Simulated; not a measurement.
# Na4Mg2Pb2, r2SCAN: a self-consistent calculation at fixed positions

Program: an electronic-structure code (development build), plane waves with its own PAW datasets. The cell matches entry 4338303 of the Crystallography Open Database, at 1.036 times its volume per atom.

## Input

Lengths are in Å, energies in eV and positions fractional. Keys for the starting density, mixing and convergence are left out.

```yaml
crystal:
  lattice:
    - [5.170338, 0.0, 0.0]
    - [-2.585169, 4.477644, 0.0]
    - [0.0, 0.0, 10.291097]
  atoms:
    - { symbol: Na, position: [0.3333, 0.6667, 0.5808] }
    - { symbol: Na, position: [0.6666, 0.3333, 0.0808] }
    - { symbol: Na, position: [0.3333, 0.6667, 0.9192] }
    - { symbol: Na, position: [0.6667, 0.3334, 0.4192] }
    - { symbol: Mg, position: [0.0, 0.0, 0.25] }
    - { symbol: Mg, position: [0.0, 0.0, 0.75] }
    - { symbol: Pb, position: [0.3333, 0.6667, 0.25] }
    - { symbol: Pb, position: [0.6666, 0.3333, 0.75] }
kpoints:
  mp_grid: { grid: [4, 4, 2], shift: [0.0, 0.0, 0.0] }
magnetization:
  spin_polarized: false
scf:
  occupations: { method: fermi_dirac }
  lower_state_search: "off"
hamiltonian:
  pseudopotentials: { kind: paw }
  xc: r2scan
basis:
  ecutwfc: 500
```

## Result

- Free energy: -33650.7535 eV per cell, -4206.3442 eV per atom (its zero depends on the PAW datasets)
- Energy extrapolated to zero smearing: -33650.7371 eV per cell
- Valence electrons: 84
- k-points at the start of the run: 20
- Spin: not polarised

Electrons near each atom are the smooth valence density's integral over a sphere (radii in Å: Na 1.40, Mg 1.40, Pb 1.40). The spheres may overlap, only waves up to 11 Å⁻¹ are summed, and the values aren't ionic charges.

| Atom | Electrons |
|---|---|
| Na 1 | 8.22 |
| Na 2 | 8.21 |
| Na 3 | 8.21 |
| Na 4 | 8.22 |
| Mg 5 | 8.77 |
| Mg 6 | 8.77 |
| Pb 7 | 12.16 |
| Pb 8 | 12.16 |

Long-wave Fourier components of the smooth valence density, as its integral over the cell times exp(-iG·r), in electrons:

| h k l | d, Å | Re | Im |
|---|---|---|---|
| 0 0 2 | 5.146 | -23.1 | 0.00 |
| 1 0 0 | 4.478 | -9.26 | -0.01 |
| 1 -1 0 | 4.478 | -9.26 | -0.01 |
| 0 1 0 | 4.478 | -9.26 | 0.00 |
| 1 0 1 | 4.106 | -4.73 | -0.01 |
| 1 0 -1 | 4.106 | 4.72 | 0.00 |
| 1 -1 1 | 4.106 | 4.73 | 0.00 |
| 1 -1 -1 | 4.106 | -4.73 | 0.00 |
| 0 1 1 | 4.106 | 4.73 | 0.00 |
| 0 1 -1 | 4.106 | -4.72 | 0.00 |
| 1 0 2 | 3.378 | -13.7 | 0.00 |
| 1 0 -2 | 3.378 | -13.7 | 0.00 |
| 1 -1 2 | 3.378 | -13.7 | 0.00 |
| 1 -1 -2 | 3.378 | -13.7 | 0.00 |

This state isn't known to be the ground state.
